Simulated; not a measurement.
# Rb3Cl6Sc, PBEsol: a self-consistent calculation at fixed positions

Program: an electronic-structure code (development build), plane waves with its own PAW datasets. The cell is a slab in vacuum. It was generated, and needn't be a real material.

## Input

Lengths are in Å, energies in eV and positions fractional. Keys for the starting density, mixing and convergence are left out.

```yaml
crystal:
  lattice:
    - [7.64788, 0.0, 0.0]
    - [0.329462, -10.64542, 0.0]
    - [0.0, 0.0, 19.51908202]
  atoms:
    - { symbol: Rb, position: [0.645175, 0.342421, 0.43729038] }
    - { symbol: Rb, position: [0.621191, 0.849386, 0.44222147] }
    - { symbol: Rb, position: [0.089757, 0.621444, 0.4354713] }
    - { symbol: Cl, position: [0.327461, 0.644874, 0.55380211] }
    - { symbol: Cl, position: [0.132456, 0.860064, 0.44950514] }
    - { symbol: Cl, position: [0.362994, 0.102143, 0.55117449] }
    - { symbol: Cl, position: [0.11314, 0.378656, 0.45170792] }
    - { symbol: Cl, position: [0.879551, 0.109426, 0.5418323] }
    - { symbol: Cl, position: [0.827068, 0.596574, 0.5645287] }
    - { symbol: Sc, position: [0.114992, 0.088666, 0.44908214] }
kpoints:
  mp_grid: { grid: [3, 2, 1], shift: [0.0, 0.0, 0.0] }
magnetization:
  spin_polarized: false
scf:
  occupations: { method: fermi_dirac }
  lower_state_search: "off"
hamiltonian:
  pseudopotentials: { kind: paw }
  xc: pbesol
efield:
  axis: 3
  dipole_correction: true
basis:
  ecutwfc: 420
```

## Result

- Free energy: -18137.5094 eV per cell, -1813.7509 eV per atom (its zero depends on the PAW datasets)
- Energy extrapolated to zero smearing: -18137.4065 eV per cell
- Valence electrons: 80
- k-points at the start of the run: 4
- Spin: not polarised

Electrons near each atom are the smooth valence density's integral over a sphere (radii in Å: Rb 1.40, Cl 1.28, Sc 1.40). The spheres may overlap, only waves up to 11 Å⁻¹ are summed, and the values aren't ionic charges.

| Atom | Electrons |
|---|---|
| Rb 1 | 7.41 |
| Rb 2 | 7.41 |
| Rb 3 | 7.60 |
| Cl 4 | 6.06 |
| Cl 5 | 6.23 |
| Cl 6 | 6.06 |
| Cl 7 | 6.17 |
| Cl 8 | 6.09 |
| Cl 9 | 6.04 |
| Sc 10 | 9.28 |

Long-wave Fourier components of the smooth valence density, as its integral over the cell times exp(-iG·r), in electrons:

| h k l | d, Å | Re | Im |
|---|---|---|---|
| 0 0 1 | 19.519 | -73.9 | -7.92 |
| 0 1 0 | 10.645 | 3.08 | 1.58 |
| 0 0 2 | 9.759 | 57.3 | 13.9 |
| 0 1 1 | 9.346 | -3.89 | -1.97 |
| 0 1 -1 | 9.346 | -2.82 | -0.34 |
| 1 0 0 | 7.644 | 13.4 | -8.85 |
| 0 1 2 | 7.194 | 4.90 | 1.41 |
| 0 1 -2 | 7.194 | 3.19 | -1.41 |
| 1 0 1 | 7.118 | -14.8 | 4.49 |
| 1 0 -1 | 7.118 | -10.3 | 12.4 |
| 0 0 3 | 6.506 | -34.8 | -16.8 |
| 1 1 0 | 6.302 | 1.61 | -5.26 |
| 1 -1 0 | 6.120 | -2.26 | -2.97 |
| 1 0 2 | 6.018 | 14.1 | -0.17 |

This state isn't known to be the ground state.
